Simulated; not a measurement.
# Mg6Pt2, a composed functional: a self-consistent calculation at fixed positions

Program: an electronic-structure code (development build), plane waves with its own PAW datasets. The cell is a slab in vacuum. It was generated, and needn't be a real material.

## Input

Lengths are in Å, energies in eV and positions fractional. Keys for the starting density, mixing and convergence are left out.

```yaml
crystal:
  lattice:
    - [4.604947, 0.0, 0.0]
    - [-2.300002, 3.996451, 0.0]
    - [0.0, 0.0, 19.370076]
  atoms:
    - { symbol: Mg, position: [0.985613, 0.969924, 0.028908] }
    - { symbol: Mg, position: [0.938192, 0.972111, 0.25869] }
    - { symbol: Pt, position: [0.29188, 0.758126, 0.015986] }
    - { symbol: Pt, position: [0.639072, 0.345282, 0.25969] }
    - { symbol: Mg, position: [0.307987, 0.68054, 0.172229] }
    - { symbol: Mg, position: [0.608182, 0.286953, 0.412916] }
    - { symbol: Mg, position: [0.298451, 0.671808, 0.344779] }
    - { symbol: Mg, position: [0.636599, 0.372139, 0.100579] }
kpoints:
  mp_grid: { grid: [5, 5, 1], shift: [0.0, 0.5, 0.0] }
magnetization:
  spin_polarized: false
scf:
  occupations: { method: fermi_dirac }
  lower_state_search: "off"
hamiltonian:
  pseudopotentials: { kind: paw }
  xc: { exchange: { pbe: 0.41, rpbe: 0.59 }, correlation: pbesol }
basis:
  ecutwfc: 420
```

## Result

- Free energy: -36657.3594 eV per cell, -4582.1699 eV per atom (its zero depends on the PAW datasets)
- Energy extrapolated to zero smearing: -36657.2884 eV per cell
- Valence electrons: 96
- k-points at the start of the run: 13
- Spin: not polarised

Electrons near each atom are the smooth valence density's integral over a sphere (radii in Å: Mg 1.40, Pt 1.40). The spheres may overlap, only waves up to 11 Å⁻¹ are summed, and the values aren't ionic charges.

| Atom | Electrons |
|---|---|
| Mg 1 | 9.55 |
| Mg 2 | 9.09 |
| Pt 3 | 17.00 |
| Pt 4 | 16.94 |
| Mg 5 | 8.82 |
| Mg 6 | 8.74 |
| Mg 7 | 8.84 |
| Mg 8 | 8.87 |

Long-wave Fourier components of the smooth valence density, as its integral over the cell times exp(-iG·r), in electrons:

| h k l | d, Å | Re | Im |
|---|---|---|---|
| 0 0 1 | 19.370 | 24.4 | -59.0 |
| 0 0 2 | 9.685 | -2.46 | -3.32 |
| 0 0 3 | 6.457 | 25.1 | -3.19 |
| 0 0 4 | 4.843 | 21.4 | -12.9 |
| 0 1 0 | 3.997 | -5.70 | 6.09 |
| 1 0 0 | 3.991 | -13.4 | -3.01 |
| 1 -1 0 | 3.989 | -16.5 | -13.0 |
| 0 1 1 | 3.914 | 2.70 | 25.1 |
| 0 1 -1 | 3.914 | 9.16 | 8.14 |
| 1 0 1 | 3.909 | 10.8 | -0.63 |
| 1 0 -1 | 3.909 | 0.00 | -22.3 |
| 1 -1 1 | 3.907 | -12.4 | 9.09 |
| 1 -1 -1 | 3.907 | 6.98 | -5.74 |
| 0 0 5 | 3.874 | 13.5 | -22.2 |

This state isn't known to be the ground state.
